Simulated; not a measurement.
# GaCu2Se4Cd, PBE: a self-consistent calculation at fixed positions

Program: an electronic-structure code (development build), plane waves with its own PAW datasets. The cell is a known structure type with other elements put in, then strained and with its atoms displaced. It was generated, and needn't be a real material.

## Input

Lengths are in Å, energies in eV and positions fractional. Keys for the starting density, mixing and convergence are left out.

```yaml
crystal:
  lattice:
    - [-0.002827, 5.774323, -0.00173]
    - [5.787255, -0.002827, 0.023233]
    - [2.869877, 2.887411, -5.55999]
  atoms:
    - { symbol: Ga, position: [0.514782, 0.436058, 0.009299] }
    - { symbol: Cu, position: [0.258178, 0.74254, 0.488245] }
    - { symbol: Cu, position: [0.718162, 0.255148, 0.512769] }
    - { symbol: Se, position: [0.38981, 0.411353, 0.73044] }
    - { symbol: Se, position: [0.608054, 0.124617, 0.271434] }
    - { symbol: Se, position: [0.849312, 0.849076, 0.781337] }
    - { symbol: Se, position: [0.130327, 0.534884, 0.291177] }
    - { symbol: Cd, position: [0.050377, 0.011978, 0.996072] }
kpoints:
  mp_grid: { grid: [4, 4, 3], shift: [0.0, 0.5, 0.0] }
magnetization:
  spin_polarized: false
scf:
  occupations: { method: fermi_dirac }
  lower_state_search: "off"
hamiltonian:
  pseudopotentials: { kind: paw }
  xc: pbe
basis:
  ecutwfc: 420
```

## Result

- Free energy: -47166.6466 eV per cell, -5895.8308 eV per atom (its zero depends on the PAW datasets)
- Energy extrapolated to zero smearing: -47166.5697 eV per cell
- Valence electrons: 135
- k-points at the start of the run: 24
- Spin: not polarised

Electrons near each atom are the smooth valence density's integral over a sphere (radii in Å: Ga 1.40, Cu 1.40, Se 1.40, Cd 1.40). The spheres may overlap, only waves up to 11 Å⁻¹ are summed, and the values aren't ionic charges.

| Atom | Electrons |
|---|---|
| Ga 1 | 12.27 |
| Cu 2 | 18.49 |
| Cu 3 | 18.61 |
| Se 4 | 15.24 |
| Se 5 | 15.20 |
| Se 6 | 15.00 |
| Se 7 | 15.08 |
| Cd 8 | 18.75 |

Long-wave Fourier components of the smooth valence density, as its integral over the cell times exp(-iG·r), in electrons:

| h k l | d, Å | Re | Im |
|---|---|---|---|
| 0 0 1 | 5.571 | -10.3 | 0.08 |
| 0 1 0 | 5.153 | -1.92 | -8.41 |
| 1 0 1 | 5.128 | 5.52 | 0.50 |
| 1 0 0 | 5.125 | -2.95 | -3.60 |
| 0 1 1 | 5.119 | 5.20 | -1.28 |
| 1 -1 0 | 4.090 | -5.37 | -3.25 |
| 1 1 1 | 4.086 | -7.79 | -1.63 |
| 1 -1 1 | 3.306 | 60.5 | 35.5 |
| 1 1 0 | 3.303 | 45.1 | 43.2 |
| 1 -1 -1 | 3.287 | 52.8 | -50.5 |
| 1 1 2 | 3.286 | 49.4 | -46.5 |
| 0 1 -1 | 3.137 | 17.1 | -2.23 |
| 1 0 2 | 3.124 | 6.26 | 3.24 |
| 1 0 -1 | 3.123 | 14.0 | 0.83 |

This state isn't known to be the ground state.
